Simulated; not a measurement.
# S14C, a composed functional: a self-consistent calculation at fixed positions

Program: an electronic-structure code (development build), plane waves with its own PAW datasets. The cell is strained, with displaced atoms. It was generated, and needn't be a real material.

## Input

Lengths are in Å, energies in eV and positions fractional. Keys for the starting density, mixing and convergence are left out.

```yaml
crystal:
  lattice:
    - [5.279443, 3.088819, 3.670905]
    - [-5.382345, 3.060895, 3.835792]
    - [-0.075634, -6.160547, 3.762022]
  atoms:
    - { symbol: S, position: [0.312545, 0.687265, 0.002956] }
    - { symbol: S, position: [0.00226, 0.300844, 0.693924] }
    - { symbol: S, position: [0.698095, 0.003092, 0.308931] }
    - { symbol: S, position: [0.692485, 0.304174, 0.003244] }
    - { symbol: S, position: [0.001907, 0.697833, 0.321358] }
    - { symbol: S, position: [0.307762, 0.994738, 0.685312] }
    - { symbol: S, position: [0.229203, 0.837322, 0.227864] }
    - { symbol: S, position: [0.23419, 0.237251, 0.840879] }
    - { symbol: S, position: [0.84497, 0.225437, 0.229462] }
    - { symbol: S, position: [0.771953, 0.160741, 0.769238] }
    - { symbol: S, position: [0.162902, 0.768579, 0.783618] }
    - { symbol: S, position: [0.771932, 0.7719, 0.163473] }
    - { symbol: C, position: [0.478214, 0.503205, 0.488945] }
    - { symbol: S, position: [0.369175, 0.365516, 0.371995] }
    - { symbol: S, position: [0.627474, 0.634256, 0.630495] }
kpoints:
  mp_grid: { grid: [3, 3, 3], shift: [0.0, 0.5, 0.0] }
magnetization:
  spin_polarized: false
scf:
  occupations: { method: fermi_dirac }
  lower_state_search: "off"
hamiltonian:
  pseudopotentials: { kind: paw }
  xc: { exchange: { rpw86: 0.8, rpbe: 0.2 }, correlation: lda }
basis:
  ecutwfc: 420
```

## Result

- Free energy: -13289.8387 eV per cell, -885.9892 eV per atom (its zero depends on the PAW datasets)
- Energy extrapolated to zero smearing: -13289.8386 eV per cell
- Valence electrons: 88
- k-points at the start of the run: 14
- Spin: not polarised

Electrons near each atom are the smooth valence density's integral over a sphere (radii in Å: S 1.32, C 1.06). The spheres may overlap, only waves up to 11 Å⁻¹ are summed, and the values aren't ionic charges.

| Atom | Electrons |
|---|---|
| S 1 | 5.65 |
| S 2 | 5.72 |
| S 3 | 5.62 |
| S 4 | 5.58 |
| S 5 | 5.59 |
| S 6 | 5.43 |
| S 7 | 5.58 |
| S 8 | 5.54 |
| S 9 | 5.67 |
| S 10 | 5.59 |
| S 11 | 5.63 |
| S 12 | 5.57 |
| C 13 | 4.67 |
| S 14 | 6.14 |
| S 15 | 5.68 |

Long-wave Fourier components of the smooth valence density, as its integral over the cell times exp(-iG·r), in electrons:

| h k l | d, Å | Re | Im |
|---|---|---|---|
| 0 1 0 | 7.224 | 0.82 | 0.12 |
| 0 0 1 | 7.148 | 0.20 | -0.33 |
| 1 0 0 | 7.053 | 0.51 | -0.67 |
| 1 0 -1 | 5.343 | -5.88 | 0.33 |
| 1 -1 0 | 5.329 | -5.24 | 1.47 |
| 0 1 -1 | 5.319 | -5.91 | -0.03 |
| 0 1 1 | 4.872 | 11.8 | -0.44 |
| 1 1 0 | 4.805 | 12.8 | 0.78 |
| 1 0 1 | 4.750 | 12.0 | 0.06 |
| 1 -1 -1 | 4.322 | -9.46 | 0.24 |
| 1 1 -1 | 4.270 | -9.07 | 0.32 |
| 1 -1 1 | 4.224 | -9.76 | -0.33 |
| 1 1 1 | 3.755 | 17.3 | -0.66 |
| 0 2 0 | 3.612 | -17.2 | -0.19 |

This state isn't known to be the ground state.
